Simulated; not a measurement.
# CuCd2P2O8, PBE +U: a self-consistent calculation at fixed positions

Program: an electronic-structure code (development build), plane waves with its own PAW datasets. The cell is strained, with displaced atoms. It was generated, and needn't be a real material.

## Input

Lengths are in Å, energies in eV and positions fractional. Keys for the starting density, mixing and convergence are left out.

```yaml
crystal:
  lattice:
    - [4.943008, -0.004471, -0.004431]
    - [1.968384, 5.439504, 0.04294]
    - [0.435601, 1.906313, 6.634989]
  atoms:
    - { symbol: Cu, position: [0.984578, 0.999269, 0.993456], spin: 1.0 }
    - { symbol: Cd, position: [0.255395, 0.267247, 0.319071] }
    - { symbol: Cd, position: [0.697175, 0.714493, 0.686322] }
    - { symbol: P, position: [0.376021, 0.336107, 0.77614] }
    - { symbol: P, position: [0.640932, 0.689419, 0.212268] }
    - { symbol: O, position: [0.786464, 0.391432, 0.325544] }
    - { symbol: O, position: [0.191363, 0.606182, 0.692999] }
    - { symbol: O, position: [0.30655, 0.698885, 0.158891] }
    - { symbol: O, position: [0.681226, 0.304197, 0.852253] }
    - { symbol: O, position: [0.227105, 0.218167, 0.987321] }
    - { symbol: O, position: [0.779782, 0.778584, 0.998474] }
    - { symbol: O, position: [0.385224, 0.106527, 0.672998] }
    - { symbol: O, position: [0.630918, 0.851846, 0.349278] }
kpoints:
  mp_grid: { grid: [4, 4, 3], shift: [0.5, 0.5, 0.0] }
magnetization:
  spin_polarized: true
scf:
  occupations: { method: gaussian, width: 0.0107 }
  lower_state_search: "off"
hamiltonian:
  pseudopotentials: { kind: paw }
  xc: pbe
  hubbard:
    projectors: all-electron-ortho-atomic
    sites: [{ species: Cu, l: d, u_eff: 3.83 }]
basis:
  ecutwfc: 420
```

## Result

- Free energy: -29185.1397 eV per cell, -2245.0107 eV per atom (its zero depends on the PAW datasets)
- Energy extrapolated to zero smearing: -29185.1397 eV per cell
- Valence electrons: 117
- k-points at the start of the run: 24
- Spin: collinear
- Total spin moment of the cell: about 1.0 μB

Electrons near each atom are the smooth valence density's integral over a sphere (radii in Å: Cu 1.40, Cd 1.40, P 1.39, O 0.95). The spheres may overlap, only waves up to 11 Å⁻¹ are summed, and the values aren't ionic charges. The spin moments are the program's own, from other spheres that don't overlap.

| Atom | Electrons | Spin moment, μB |
|---|---|---|
| Cu 1 | 18.90 | 0.64 |
| Cd 2 | 18.49 | 0.00 |
| Cd 3 | 18.55 | 0.00 |
| P 4 | 8.84 | 0.00 |
| P 5 | 8.62 | 0.00 |
| O 6 | 5.78 | 0.01 |
| O 7 | 5.90 | 0.01 |
| O 8 | 5.71 | 0.08 |
| O 9 | 5.86 | 0.05 |
| O 10 | 5.77 | 0.07 |
| O 11 | 5.84 | 0.06 |
| O 12 | 5.73 | 0.00 |
| O 13 | 5.90 | 0.00 |

Eigenvalues of the Hubbard occupation matrices (spin up; spin down):

- Cu 1 3d: 0.98 0.99 1.00 1.00 1.00; 0.39 0.98 1.00 1.00 1.00

Long-wave Fourier components of the smooth valence density, as the integral over the cell of the density times exp(-iG·r), in electrons:

| h k l | d, Å | Re | Im |
|---|---|---|---|
| 0 0 1 | 6.620 | 11.9 | 1.94 |
| 0 1 0 | 5.217 | 5.97 | 0.93 |
| 0 1 1 | 4.816 | 2.35 | -0.38 |
| 1 0 0 | 4.646 | -0.22 | 1.25 |
| 1 1 0 | 4.252 | -21.1 | -4.41 |
| 1 1 1 | 3.945 | 22.8 | 6.22 |
| 1 0 -1 | 3.876 | 35.8 | 5.09 |
| 1 0 1 | 3.734 | 2.87 | -2.32 |
| 0 1 -1 | 3.627 | 31.4 | 0.37 |
| 0 0 2 | 3.310 | -11.9 | 4.09 |
| 1 1 -1 | 3.297 | 28.4 | 3.39 |
| 0 1 2 | 3.242 | 53.1 | 0.36 |
| 1 -1 0 | 3.004 | 38.7 | 2.83 |
| 1 -1 -1 | 2.954 | 4.00 | -0.04 |

This state isn't known to be the ground state.
